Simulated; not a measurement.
# I4O8Sr4Bi4, r2SCAN: a self-consistent calculation at fixed positions

Program: an electronic-structure code (development build), plane waves with its own PAW datasets. The cell is disordered. It was generated, and needn't be a real material.

## Input

Lengths are in Å, energies in eV and positions fractional. Keys for the starting density, mixing and convergence are left out.

```yaml
crystal:
  lattice:
    - [7.546209, -1.492889, -1.406291]
    - [1.031502, 6.850034, -1.82718]
    - [-1.858392, 2.133707, 9.408652]
  atoms:
    - { symbol: I, position: [0.296807, 0.025917, 0.903615] }
    - { symbol: I, position: [0.613152, 0.112011, 0.244305] }
    - { symbol: I, position: [0.983852, 0.539621, 0.78254] }
    - { symbol: I, position: [0.82295, 0.865182, 0.913205] }
    - { symbol: O, position: [0.402915, 0.356386, 0.947293] }
    - { symbol: O, position: [0.245359, 0.717688, 0.994527] }
    - { symbol: O, position: [0.965165, 0.848518, 0.197156] }
    - { symbol: O, position: [0.818347, 0.747004, 0.307828] }
    - { symbol: O, position: [0.676507, 0.295146, 0.055098] }
    - { symbol: O, position: [0.586356, 0.726245, 0.392369] }
    - { symbol: O, position: [0.611434, 0.853903, 0.054357] }
    - { symbol: O, position: [0.337968, 0.83618, 0.206197] }
    - { symbol: Sr, position: [0.11178, 0.365066, 0.505775] }
    - { symbol: Sr, position: [0.301054, 0.856617, 0.489487] }
    - { symbol: Sr, position: [0.613094, 0.251492, 0.740855] }
    - { symbol: Sr, position: [0.898476, 0.940846, 0.598566] }
    - { symbol: Bi, position: [0.395035, 0.480157, 0.194684] }
    - { symbol: Bi, position: [0.956426, 0.511941, 0.086036] }
    - { symbol: Bi, position: [0.414745, 0.647871, 0.816851] }
    - { symbol: Bi, position: [0.153165, 0.138722, 0.195345] }
kpoints:
  mp_grid: { grid: [3, 3, 2], shift: [0.0, 0.5, 0.0] }
magnetization:
  spin_polarized: false
scf:
  occupations: { method: fermi_dirac, width: 0.0906 }
  lower_state_search: "off"
hamiltonian:
  pseudopotentials: { kind: paw }
  xc: r2scan
basis:
  ecutwfc: 500
```

## Result

- Free energy: -98502.3858 eV per cell, -4925.1193 eV per atom (its zero depends on the PAW datasets)
- Energy extrapolated to zero smearing: -98502.1949 eV per cell
- Valence electrons: 216
- k-points at the start of the run: 10
- Spin: not polarised

Electrons near each atom are the smooth valence density's integral over a sphere (radii in Å: I 1.40, O 0.95, Sr 1.40, Bi 1.40). The spheres may overlap, only waves up to 11 Å⁻¹ are summed, and the values aren't ionic charges.

| Atom | Electrons |
|---|---|
| I 1 | 14.96 |
| I 2 | 14.92 |
| I 3 | 15.13 |
| I 4 | 15.06 |
| O 5 | 5.41 |
| O 6 | 5.42 |
| O 7 | 5.39 |
| O 8 | 5.25 |
| O 9 | 5.35 |
| O 10 | 5.37 |
| O 11 | 5.37 |
| O 12 | 5.36 |
| Sr 13 | 7.97 |
| Sr 14 | 7.97 |
| Sr 15 | 7.97 |
| Sr 16 | 7.97 |
| Bi 17 | 12.56 |
| Bi 18 | 12.65 |
| Bi 19 | 12.71 |
| Bi 20 | 12.74 |

Long-wave Fourier components of the smooth valence density, as its integral over the cell times exp(-iG·r), in electrons:

| h k l | d, Å | Re | Im |
|---|---|---|---|
| 0 0 1 | 9.000 | 51.0 | -12.1 |
| 1 0 0 | 7.178 | -2.96 | -9.66 |
| 1 0 -1 | 7.167 | -4.52 | -13.1 |
| 0 1 0 | 7.147 | 6.46 | 19.1 |
| 0 1 -1 | 5.794 | 7.77 | 15.2 |
| 0 1 1 | 5.419 | -13.0 | -8.13 |
| 1 1 -1 | 5.137 | -5.50 | 6.95 |
| 1 -1 0 | 5.130 | -4.62 | -1.90 |
| 1 1 0 | 5.002 | -14.3 | 14.2 |
| 1 -1 -1 | 4.988 | -6.64 | -5.17 |
| 1 0 1 | 4.765 | -4.58 | 7.13 |
| 1 0 -2 | 4.755 | 6.72 | 9.52 |
| 0 0 2 | 4.500 | -18.8 | 6.25 |
| 1 -1 1 | 4.065 | 1.98 | -21.0 |

This state isn't known to be the ground state.
